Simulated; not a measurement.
# H2Cr, r2SCAN: a self-consistent calculation at fixed positions

Program: an electronic-structure code (development build), plane waves with its own PAW datasets. The cell is strained, with displaced atoms. It was generated, and needn't be a real material.

## Input

Lengths are in Å, energies in eV and positions fractional. Keys for the starting density, mixing and convergence are left out.

```yaml
crystal:
  lattice:
    - [-0.021472, 1.892558, 1.905969]
    - [1.894771, -0.022575, 1.907072]
    - [1.888554, 1.887445, -0.016358]
  atoms:
    - { symbol: H, position: [0.245475, 0.254525, 0.243722] }
    - { symbol: H, position: [0.746994, 0.771172, 0.746435] }
    - { symbol: Cr, position: [0.007118, 0.997599, 0.993282] }
kpoints:
  mp_grid: { grid: [8, 8, 8], shift: [0.5, 0.0, 0.5] }
magnetization:
  spin_polarized: false
scf:
  occupations: { method: gaussian, width: 0.0951 }
  lower_state_search: "off"
hamiltonian:
  pseudopotentials: { kind: paw }
  xc: r2scan
basis:
  ecutwfc: 500
```

## Result

- Free energy: -3413.6379 eV per cell, -1137.8793 eV per atom (its zero depends on the PAW datasets)
- Energy extrapolated to zero smearing: -3413.6339 eV per cell
- Valence electrons: 16
- k-points at the start of the run: 256
- Spin: not polarised

Electrons near each atom are the smooth valence density's integral over a sphere (radii in Å: H 0.66, Cr 1.40). The spheres may overlap, only waves up to 11 Å⁻¹ are summed, and the values aren't ionic charges.

| Atom | Electrons |
|---|---|
| H 1 | 0.90 |
| H 2 | 0.90 |
| Cr 3 | 14.89 |

Long-wave Fourier components of the smooth valence density, as the integral over the cell of the density times exp(-iG·r), in electrons:

| h k l | d, Å | Re | Im |
|---|---|---|---|
| 0 1 0 | 2.212 | 7.39 | 0.11 |
| 1 0 0 | 2.211 | 7.33 | -0.33 |
| 0 0 1 | 2.203 | 7.30 | 0.31 |
| 1 1 1 | 2.178 | 7.13 | 0.09 |
| 1 1 0 | 1.915 | 5.41 | -0.14 |
| 0 1 1 | 1.902 | 5.36 | 0.41 |
| 1 0 1 | 1.901 | 5.37 | -0.07 |
| 0 1 -1 | 1.355 | 4.17 | -0.16 |
| 1 0 -1 | 1.355 | 4.16 | -0.32 |
| 1 -1 0 | 1.355 | 4.16 | -0.17 |
| 1 2 1 | 1.344 | 4.09 | 0.05 |
| 2 1 1 | 1.343 | 4.08 | -0.12 |
| 1 1 2 | 1.335 | 4.03 | 0.20 |
| 1 1 -1 | 1.157 | 2.58 | -0.18 |

This state isn't known to be the ground state. Spin polarisation was switched off, and a magnetic state may lie much lower.
